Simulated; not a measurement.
# Ba4Mg8, PBE: a self-consistent calculation at fixed positions

Program: an electronic-structure code (development build), plane waves with its own PAW datasets. The cell is strained, with displaced atoms. It was generated, and needn't be a real material.

## Input

Lengths are in Å, energies in eV and positions fractional. Keys for the starting density, mixing and convergence are left out.

```yaml
crystal:
  lattice:
    - [6.772925, -0.011239, 0.027249]
    - [-3.396195, 5.659353, 0.051783]
    - [0.043302, 0.120021, 10.684758]
  atoms:
    - { symbol: Ba, position: [0.670966, 0.333253, 0.0442] }
    - { symbol: Ba, position: [0.352797, 0.662864, 0.56114] }
    - { symbol: Ba, position: [0.661587, 0.329495, 0.442856] }
    - { symbol: Ba, position: [0.315842, 0.657272, 0.937617] }
    - { symbol: Mg, position: [0.16243, 0.330702, 0.249831] }
    - { symbol: Mg, position: [0.844712, 0.142556, 0.753567] }
    - { symbol: Mg, position: [0.694396, 0.836292, 0.248759] }
    - { symbol: Mg, position: [0.831871, 0.698094, 0.751729] }
    - { symbol: Mg, position: [0.177282, 0.830346, 0.245058] }
    - { symbol: Mg, position: [0.321572, 0.155219, 0.748581] }
    - { symbol: Mg, position: [0.969348, 0.005924, 0.984323] }
    - { symbol: Mg, position: [0.969939, 0.985432, 0.513988] }
kpoints:
  mp_grid: { grid: [3, 3, 2], shift: [0.0, 0.5, 0.5] }
magnetization:
  spin_polarized: false
scf:
  occupations: { method: fermi_dirac }
  lower_state_search: "off"
hamiltonian:
  pseudopotentials: { kind: paw }
  xc: pbe
basis:
  ecutwfc: 420
```

## Result

- Free energy: -39189.4519 eV per cell, -3265.7877 eV per atom (its zero depends on the PAW datasets)
- Energy extrapolated to zero smearing: -39189.2774 eV per cell
- Valence electrons: 120
- k-points at the start of the run: 9
- Spin: not polarised

Electrons near each atom are the smooth valence density's integral over a sphere (radii in Å: Ba 1.40, Mg 1.40). The spheres may overlap, only waves up to 11 Å⁻¹ are summed, and the values aren't ionic charges.

| Atom | Electrons |
|---|---|
| Ba 1 | 7.36 |
| Ba 2 | 7.37 |
| Ba 3 | 7.36 |
| Ba 4 | 7.37 |
| Mg 5 | 8.78 |
| Mg 6 | 8.88 |
| Mg 7 | 8.79 |
| Mg 8 | 8.87 |
| Mg 9 | 8.78 |
| Mg 10 | 8.82 |
| Mg 11 | 8.85 |
| Mg 12 | 8.84 |

Long-wave Fourier components of the smooth valence density, as its integral over the cell times exp(-iG·r), in electrons:

| h k l | d, Å | Re | Im |
|---|---|---|---|
| 0 0 1 | 10.682 | 0.82 | 3.00 |
| 1 -1 0 | 5.819 | 16.4 | 4.81 |
| 1 0 0 | 5.801 | 14.2 | 3.41 |
| 0 1 0 | 5.653 | 15.4 | 1.84 |
| 0 0 2 | 5.341 | -14.7 | 0.88 |
| 1 0 1 | 5.138 | -4.62 | 0.94 |
| 1 -1 -1 | 5.120 | -6.28 | -3.65 |
| 1 -1 1 | 5.100 | 2.94 | 4.76 |
| 1 0 -1 | 5.058 | 8.13 | -1.34 |
| 0 1 1 | 5.044 | 5.15 | 2.94 |
| 0 1 -1 | 4.950 | -5.50 | -4.99 |
| 1 0 2 | 3.966 | -3.14 | 4.40 |
| 1 -1 -2 | 3.944 | -3.32 | 1.20 |
| 0 1 2 | 3.927 | -1.83 | -2.51 |

This state isn't known to be the ground state.
